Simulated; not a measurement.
# La6Se8, r2SCAN: a self-consistent calculation at fixed positions

Program: an electronic-structure code (development build), plane waves with its own PAW datasets. The cell is a known structure type with other elements put in, then strained and with its atoms displaced. It was generated, and needn't be a real material.

## Input

Lengths are in Å, energies in eV and positions fractional. Keys for the starting density, mixing and convergence are left out.

```yaml
crystal:
  lattice:
    - [-4.380118, 4.692145, 4.583792]
    - [4.399428, -4.597799, 4.508756]
    - [4.356278, 4.573958, -4.489446]
  atoms:
    - { symbol: La, position: [0.208402, 0.595447, 0.378114] }
    - { symbol: La, position: [0.376545, 0.29058, 0.642435] }
    - { symbol: La, position: [0.780789, 0.870174, 0.108313] }
    - { symbol: La, position: [0.102412, 0.741425, 0.87554] }
    - { symbol: La, position: [0.616054, 0.397813, 0.259438] }
    - { symbol: La, position: [0.879869, 0.130162, 0.768155] }
    - { symbol: Se, position: [0.177114, 0.173359, 0.161285] }
    - { symbol: Se, position: [0.866383, 0.509791, 0.02434] }
    - { symbol: Se, position: [0.466131, 0.975003, 0.353272] }
    - { symbol: Se, position: [0.977437, 0.847448, 0.481596] }
    - { symbol: Se, position: [0.336165, 0.486337, 0.981723] }
    - { symbol: Se, position: [0.654147, 0.644982, 0.625898] }
    - { symbol: Se, position: [0.012758, 0.344865, 0.509799] }
    - { symbol: Se, position: [0.484616, 0.98592, 0.827544] }
kpoints:
  mp_grid: { grid: [3, 3, 3], shift: [0.0, 0.0, 0.0] }
magnetization:
  spin_polarized: false
scf:
  occupations: { method: fermi_dirac, width: 0.0236 }
  lower_state_search: "off"
hamiltonian:
  pseudopotentials: { kind: paw }
  xc: r2scan
basis:
  ecutwfc: 500
```

## Result

- Free energy: -81442.9531 eV per cell, -5817.3538 eV per atom (its zero depends on the PAW datasets)
- Energy extrapolated to zero smearing: -81442.9429 eV per cell
- Valence electrons: 194
- k-points at the start of the run: 14
- Spin: not polarised

Electrons near each atom are the smooth valence density's integral over a sphere (radii in Å: La 1.40, Se 1.40). The spheres may overlap, only waves up to 11 Å⁻¹ are summed, and the values aren't ionic charges.

| Atom | Electrons |
|---|---|
| La 1 | 8.24 |
| La 2 | 8.22 |
| La 3 | 8.19 |
| La 4 | 8.18 |
| La 5 | 8.23 |
| La 6 | 8.18 |
| Se 7 | 15.24 |
| Se 8 | 15.27 |
| Se 9 | 15.07 |
| Se 10 | 15.20 |
| Se 11 | 15.22 |
| Se 12 | 15.30 |
| Se 13 | 15.25 |
| Se 14 | 15.11 |

Long-wave Fourier components of the smooth valence density, as its integral over the cell times exp(-iG·r), in electrons:

| h k l | d, Å | Re | Im |
|---|---|---|---|
| 1 0 0 | 6.557 | 4.98 | -5.86 |
| 0 1 -1 | 6.423 | -2.09 | -3.88 |
| 1 -1 0 | 6.380 | 6.46 | -0.37 |
| 0 0 1 | 6.346 | -3.05 | -0.77 |
| 0 1 0 | 6.320 | -6.79 | 1.67 |
| 1 0 -1 | 6.293 | 3.55 | 1.99 |
| 1 -1 1 | 4.632 | -8.66 | -3.78 |
| 1 1 -1 | 4.545 | 2.70 | 2.27 |
| 1 -1 -1 | 4.378 | 4.40 | 0.77 |
| 2 -1 0 | 3.763 | 23.4 | 0.07 |
| 1 0 1 | 3.755 | -17.2 | -13.1 |
| 1 1 0 | 3.726 | -30.6 | -6.78 |
| 2 0 -1 | 3.721 | -23.5 | 8.82 |
| 1 -2 1 | 3.718 | 24.4 | 5.82 |

This state isn't known to be the ground state.
